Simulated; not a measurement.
# VCu3B4, PBE: a self-consistent calculation at fixed positions

Program: an electronic-structure code (development build), plane waves with its own PAW datasets. The cell is a known structure type with other elements put in, at an estimated volume. It was generated, and needn't be a real material.

## Input

Lengths are in Å, energies in eV and positions fractional. Keys for the starting density, mixing and convergence are left out.

```yaml
crystal:
  lattice:
    - [4.465053, 0.0, 0.0]
    - [0.0, 4.465053, 0.0]
    - [0.0, 0.0, 4.465053]
  atoms:
    - { symbol: V, position: [0.0, 0.0, 0.0] }
    - { symbol: Cu, position: [0.5, 0.0, 0.0] }
    - { symbol: Cu, position: [0.0, 0.5, 0.0] }
    - { symbol: Cu, position: [0.0, 0.0, 0.5] }
    - { symbol: B, position: [0.235, 0.235, 0.235] }
    - { symbol: B, position: [0.235, 0.765, 0.765] }
    - { symbol: B, position: [0.765, 0.765, 0.235] }
    - { symbol: B, position: [0.765, 0.235, 0.765] }
kpoints:
  mp_grid: { grid: [4, 4, 4], shift: [0.0, 0.0, 0.0] }
magnetization:
  spin_polarized: false
scf:
  occupations: { method: fermi_dirac }
  lower_state_search: "off"
hamiltonian:
  pseudopotentials: { kind: paw }
  xc: pbe
basis:
  ecutwfc: 420
```

## Result

- Free energy: -23396.0692 eV per cell, -2924.5086 eV per atom (its zero depends on the PAW datasets)
- Energy extrapolated to zero smearing: -23395.9855 eV per cell
- Valence electrons: 82
- k-points at the start of the run: 10
- Spin: not polarised

Electrons near each atom are the smooth valence density's integral over a sphere (radii in Å: V 1.40, Cu 1.40, B 1.15). The spheres may overlap, only waves up to 11 Å⁻¹ are summed, and the values aren't ionic charges.

| Atom | Electrons |
|---|---|
| V 1 | 14.78 |
| Cu 2 | 20.01 |
| Cu 3 | 20.01 |
| Cu 4 | 20.01 |
| B 5 | 3.30 |
| B 6 | 3.30 |
| B 7 | 3.30 |
| B 8 | 3.30 |

Long-wave Fourier components of the smooth valence density, as its integral over the cell times exp(-iG·r), in electrons:

| h k l | d, Å | Re | Im |
|---|---|---|---|
| 0 0 1 | 4.465 | 28.0 | 0.00 |
| 0 1 0 | 4.465 | 28.0 | 0.00 |
| 1 0 0 | 4.465 | 28.0 | 0.00 |
| 0 1 1 | 3.157 | -5.94 | 0.00 |
| 0 1 -1 | 3.157 | -5.94 | 0.00 |
| 1 0 1 | 3.157 | -5.94 | 0.00 |
| 1 0 -1 | 3.157 | -5.94 | 0.00 |
| 1 1 0 | 3.157 | -5.94 | 0.00 |
| 1 -1 0 | 3.157 | -5.94 | 0.00 |
| 1 1 1 | 2.578 | -32.7 | 3.93 |
| 1 1 -1 | 2.578 | -32.7 | -3.93 |
| 1 -1 1 | 2.578 | -32.7 | -3.93 |
| 1 -1 -1 | 2.578 | -32.7 | 3.93 |
| 0 0 2 | 2.232 | 40.6 | 0.00 |

This state isn't known to be the ground state.
